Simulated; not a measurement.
# Sc3SnB, PBE: a self-consistent calculation at fixed positions

Program: an electronic-structure code (development build), plane waves with its own PAW datasets. The cell is strained, with displaced atoms. It was generated, and needn't be a real material.

## Input

Lengths are in Å, energies in eV and positions fractional. Keys for the starting density, mixing and convergence are left out.

```yaml
crystal:
  lattice:
    - [4.492739, -0.074795, -0.055593]
    - [-0.074795, 4.467559, 0.031521]
    - [-0.055593, 0.031521, 4.441279]
  atoms:
    - { symbol: Sc, position: [0.995048, 0.498396, 0.494022] }
    - { symbol: Sc, position: [0.501718, 0.995361, 0.500263] }
    - { symbol: Sc, position: [0.503656, 0.494777, 0.001569] }
    - { symbol: Sn, position: [0.994632, 0.001109, 0.996538] }
    - { symbol: B, position: [0.502965, 0.494117, 0.487526] }
kpoints:
  mp_grid: { grid: [4, 4, 4], shift: [0.5, 0.0, 0.5] }
magnetization:
  spin_polarized: false
scf:
  occupations: { method: fermi_dirac }
  lower_state_search: "off"
hamiltonian:
  pseudopotentials: { kind: paw }
  xc: pbe
basis:
  ecutwfc: 420
```

## Result

- Free energy: -12590.1380 eV per cell, -2518.0276 eV per atom (its zero depends on the PAW datasets)
- Energy extrapolated to zero smearing: -12590.1155 eV per cell
- Valence electrons: 50
- k-points at the start of the run: 32
- Spin: not polarised

Electrons near each atom are the smooth valence density's integral over a sphere (radii in Å: Sc 1.40, Sn 1.40, B 1.15). The spheres may overlap, only waves up to 11 Å⁻¹ are summed, and the values aren't ionic charges.

| Atom | Electrons |
|---|---|
| Sc 1 | 9.79 |
| Sc 2 | 9.80 |
| Sc 3 | 9.82 |
| Sn 4 | 12.42 |
| B 5 | 3.15 |

Long-wave Fourier components of the smooth valence density, as its integral over the cell times exp(-iG·r), in electrons:

| h k l | d, Å | Re | Im |
|---|---|---|---|
| 1 0 0 | 4.490 | 0.06 | 0.96 |
| 0 1 0 | 4.465 | 0.06 | -0.28 |
| 0 0 1 | 4.440 | 0.08 | -0.34 |
| 1 -1 0 | 3.220 | 3.78 | 0.00 |
| 1 0 -1 | 3.196 | 3.75 | -0.02 |
| 0 1 1 | 3.170 | 3.70 | 0.32 |
| 0 1 -1 | 3.127 | 3.64 | -0.98 |
| 1 0 1 | 3.119 | 3.64 | 0.26 |
| 1 1 0 | 3.115 | 3.63 | -0.07 |
| 1 -1 -1 | 2.641 | 23.0 | -0.26 |
| 1 -1 1 | 2.573 | 22.3 | 0.14 |
| 1 1 -1 | 2.559 | 22.3 | 0.35 |
| 1 1 1 | 2.541 | 22.1 | 0.74 |
| 2 0 0 | 2.245 | 20.9 | 0.32 |

This state isn't known to be the ground state.
